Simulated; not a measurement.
# Fe2C2O6, r2SCAN: a self-consistent calculation at fixed positions

Program: an electronic-structure code (development build), plane waves with its own PAW datasets. The cell matches entry 5000036 of the Crystallography Open Database, at 0.996 times its volume per atom.

## Input

Lengths are in Å, energies in eV and positions fractional. Keys for the starting density, mixing and convergence are left out.

```yaml
crystal:
  lattice:
    - [2.34282325, 1.35263137, 5.12002459]
    - [-2.34282325, 1.35263137, 5.12002459]
    - [0.0, -2.70526274, 5.12002459]
  atoms:
    - { symbol: Fe, position: [0.0, 0.0, 0.0] }
    - { symbol: Fe, position: [0.5, 0.5, 0.5] }
    - { symbol: C, position: [0.25, 0.25, 0.25] }
    - { symbol: C, position: [0.75, 0.75, 0.75] }
    - { symbol: O, position: [0.52427, 0.97573, 0.25] }
    - { symbol: O, position: [0.25, 0.52427, 0.97573] }
    - { symbol: O, position: [0.97573, 0.25, 0.52427] }
    - { symbol: O, position: [0.47573, 0.02427, 0.75] }
    - { symbol: O, position: [0.75, 0.47573, 0.02427] }
    - { symbol: O, position: [0.02427, 0.75, 0.47573] }
kpoints:
  mp_grid: { grid: [5, 5, 5], shift: [0.5, 0.5, 0.5] }
magnetization:
  spin_polarized: false
scf:
  occupations: { method: gaussian, width: 0.1723 }
  lower_state_search: "off"
hamiltonian:
  pseudopotentials: { kind: paw }
  xc: r2scan
basis:
  ecutwfc: 500
```

## Result

- Free energy: -12882.1963 eV per cell, -1288.2196 eV per atom (its zero depends on the PAW datasets)
- Energy extrapolated to zero smearing: -12882.1963 eV per cell
- Valence electrons: 76
- k-points at the start of the run: 19
- Spin: not polarised

Electrons near each atom are the smooth valence density's integral over a sphere (radii in Å: Fe 1.40, C 1.06, O 0.95). The spheres may overlap, only waves up to 11 Å⁻¹ are summed, and the values aren't ionic charges.

| Atom | Electrons |
|---|---|
| Fe 1 | 15.39 |
| Fe 2 | 15.39 |
| C 3 | 5.94 |
| C 4 | 5.94 |
| O 5 | 5.98 |
| O 6 | 5.98 |
| O 7 | 5.98 |
| O 8 | 5.98 |
| O 9 | 5.98 |
| O 10 | 5.98 |

Long-wave Fourier components of the smooth valence density, as its integral over the cell times exp(-iG·r), in electrons:

| h k l | d, Å | Re | Im |
|---|---|---|---|
| 0 1 1 | 3.588 | 13.2 | 0.00 |
| 1 0 1 | 3.588 | 13.2 | 0.00 |
| 1 1 0 | 3.588 | 13.2 | 0.00 |
| 1 1 2 | 2.789 | 31.3 | 0.00 |
| 1 2 1 | 2.789 | 31.3 | 0.00 |
| 2 1 1 | 2.789 | 31.3 | 0.00 |
| 2 2 2 | 2.560 | -6.42 | 0.00 |
| 0 1 -1 | 2.343 | 13.0 | 0.00 |
| 1 0 -1 | 2.343 | 13.0 | 0.00 |
| 1 -1 0 | 2.343 | 13.0 | 0.00 |
| 0 1 2 | 2.130 | -14.9 | 0.00 |
| 0 2 1 | 2.130 | 14.9 | 0.00 |
| 1 0 2 | 2.130 | 14.9 | 0.00 |
| 1 2 0 | 2.130 | -14.9 | 0.00 |

This state isn't known to be the ground state.
